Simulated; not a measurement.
# SF2, PBE: a self-consistent calculation at fixed positions

Program: an electronic-structure code (development build), plane waves with its own PAW datasets. The system is an isolated atom, molecule or cluster in a periodic box.

## Input

Lengths are in Å, energies in eV and positions fractional. Keys for the starting density, mixing and convergence are left out.

```yaml
crystal:
  lattice:
    - [14.149912, 0.0, 0.0]
    - [0.0, 14.149912, 0.0]
    - [0.0, 0.0, 14.149912]
  atoms:
    - { symbol: S, position: [0.5, 0.5, 0.5] }
    - { symbol: F, position: [0.5, 0.5, 0.604037419] }
    - { symbol: F, position: [0.5, 0.5, 0.395962581] }
kpoints:
  mp_grid: { grid: [1, 1, 1], shift: [0.0, 0.0, 0.0] }
magnetization:
  spin_polarized: false
scf:
  occupations: { method: methfessel_paxton, width: 0.1042 }
  lower_state_search: "off"
hamiltonian:
  pseudopotentials: { kind: paw }
  xc: pbe
basis:
  ecutwfc: 420
```

## Result

- Free energy: -2513.0709 eV per cell, -837.6903 eV per atom (its zero depends on the PAW datasets)
- Energy extrapolated to zero smearing: -2513.0562 eV per cell
- Valence electrons: 20
- k-points at the start of the run: 1
- Spin: not polarised

Electrons near each atom are the smooth valence density's integral over a sphere (radii in Å: S 1.32, F 0.96). The spheres may overlap, only waves up to 11 Å⁻¹ are summed, and the values aren't ionic charges.

| Atom | Electrons |
|---|---|
| S 1 | 7.94 |
| F 2 | 6.88 |
| F 3 | 6.88 |

Long-wave Fourier components of the smooth valence density, as its integral over the cell times exp(-iG·r), in electrons:

| h k l | d, Å | Re | Im |
|---|---|---|---|
| 0 0 1 | 14.150 | -16.7 | 0.00 |
| 0 1 0 | 14.150 | -19.6 | 0.00 |
| 1 0 0 | 14.150 | -19.6 | 0.00 |
| 0 1 1 | 10.005 | 16.3 | 0.00 |
| 0 1 -1 | 10.005 | 16.3 | 0.00 |
| 1 0 1 | 10.005 | 16.3 | 0.00 |
| 1 0 -1 | 10.005 | 16.3 | 0.00 |
| 1 1 0 | 10.005 | 19.2 | 0.00 |
| 1 -1 0 | 10.005 | 19.2 | 0.00 |
| 1 1 1 | 8.169 | -16.0 | 0.00 |
| 1 1 -1 | 8.169 | -16.0 | 0.00 |
| 1 -1 1 | 8.169 | -16.0 | 0.00 |
| 1 -1 -1 | 8.169 | -16.0 | 0.00 |
| 0 0 2 | 7.075 | 8.48 | 0.00 |

This state isn't known to be the ground state.
